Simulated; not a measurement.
# Na, PBE: a self-consistent calculation at fixed positions

Program: an electronic-structure code (development build), plane waves with its own PAW datasets. The system is an isolated atom, molecule or cluster in a periodic box.

## Input

Lengths are in Å, energies in eV and positions fractional. Keys for the starting density, mixing and convergence are left out.

```yaml
crystal:
  lattice:
    - [7.76671, 0.0, 0.0]
    - [0.0, 6.541527, 0.0]
    - [0.0, 0.0, 7.99483]
  atoms:
    - { symbol: Na, position: [0.448235, 0.700757, 0.810959] }
kpoints:
  mp_grid: { grid: [1, 1, 1], shift: [0.0, 0.0, 0.0] }
magnetization:
  spin_polarized: false
scf:
  occupations: { method: fermi_dirac }
  lower_state_search: "off"
hamiltonian:
  pseudopotentials: { kind: paw }
  xc: pbe
basis:
  ecutwfc: 420
```

## Result

- Free energy: -1485.5810 eV per cell, -1485.5810 eV per atom (its zero depends on the PAW datasets)
- Energy extrapolated to zero smearing: -1485.5117 eV per cell
- Valence electrons: 9
- k-points at the start of the run: 1
- Spin: not polarised

Electrons near each atom are the smooth valence density's integral over a sphere (radii in Å: Na 1.40). The spheres may overlap, only waves up to 11 Å⁻¹ are summed, and the values aren't ionic charges.

| Atom | Electrons |
|---|---|
| Na 1 | 8.13 |

Long-wave Fourier components of the smooth valence density, as its integral over the cell times exp(-iG·r), in electrons:

| h k l | d, Å | Re | Im |
|---|---|---|---|
| 0 0 1 | 7.995 | 3.10 | 7.70 |
| 1 0 0 | 7.767 | -7.83 | -2.64 |
| 0 1 0 | 6.542 | -2.44 | 7.62 |
| 1 0 1 | 5.571 | -0.45 | -7.83 |
| 1 0 -1 | 5.571 | -5.10 | 5.96 |
| 0 1 1 | 5.063 | -7.64 | 0.56 |
| 0 1 -1 | 5.063 | 5.90 | 4.89 |
| 1 1 0 | 5.003 | 4.53 | -6.15 |
| 1 -1 0 | 5.003 | -0.12 | 7.64 |
| 1 1 1 | 4.241 | 7.14 | 1.84 |
| 1 1 -1 | 4.241 | -3.88 | -6.28 |
| 1 -1 1 | 4.241 | -6.89 | 2.65 |
| 1 -1 -1 | 4.241 | 6.80 | 2.87 |
| 0 0 2 | 3.997 | -5.26 | 5.07 |

This state isn't known to be the ground state.
